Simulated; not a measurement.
# Ge, PBE: a self-consistent calculation at fixed positions

Program: an electronic-structure code (development build), plane waves with its own PAW datasets. The system is an isolated atom, molecule or cluster in a periodic box.

## Input

Lengths are in Å, energies in eV and positions fractional. Keys for the starting density, mixing and convergence are left out.

```yaml
crystal:
  lattice:
    - [5.961475, 0.0, 0.0]
    - [0.0, 8.620206, 0.0]
    - [0.0, 0.0, 6.512629]
  atoms:
    - { symbol: Ge, position: [0.235219, 0.822975, 0.908405] }
kpoints:
  mp_grid: { grid: [1, 1, 1], shift: [0.0, 0.0, 0.0] }
magnetization:
  spin_polarized: false
scf:
  occupations: { method: fermi_dirac }
  lower_state_search: "off"
hamiltonian:
  pseudopotentials: { kind: paw }
  xc: pbe
basis:
  ecutwfc: 420
```

## Result

- Free energy: -4290.7402 eV per cell, -4290.7402 eV per atom (its zero depends on the PAW datasets)
- Energy extrapolated to zero smearing: -4290.5547 eV per cell
- Valence electrons: 14
- k-points at the start of the run: 1
- Spin: not polarised

Electrons near each atom are the smooth valence density's integral over a sphere (radii in Å: Ge 1.40). The spheres may overlap, only waves up to 11 Å⁻¹ are summed, and the values aren't ionic charges.

| Atom | Electrons |
|---|---|
| Ge 1 | 12.32 |

Long-wave Fourier components of the smooth valence density, as its integral over the cell times exp(-iG·r), in electrons:

| h k l | d, Å | Re | Im |
|---|---|---|---|
| 0 1 0 | 8.620 | 5.79 | 11.7 |
| 0 0 1 | 6.513 | 10.6 | 6.86 |
| 1 0 0 | 5.962 | 1.15 | -12.4 |
| 0 1 1 | 5.196 | -1.39 | 11.9 |
| 0 1 -1 | 5.196 | 10.3 | 6.10 |
| 1 1 0 | 4.903 | 11.0 | -4.22 |
| 1 -1 0 | 4.903 | -10.0 | -6.18 |
| 1 0 1 | 4.397 | 7.09 | -8.97 |
| 1 0 -1 | 4.397 | -5.30 | -10.1 |
| 0 2 0 | 4.310 | -6.78 | 8.85 |
| 1 1 1 | 3.917 | 10.7 | 2.27 |
| 1 1 -1 | 3.917 | 6.43 | -8.82 |
| 1 -1 1 | 3.917 | -4.69 | -9.86 |
| 1 -1 -1 | 3.917 | -10.9 | 0.26 |

This state isn't known to be the ground state.
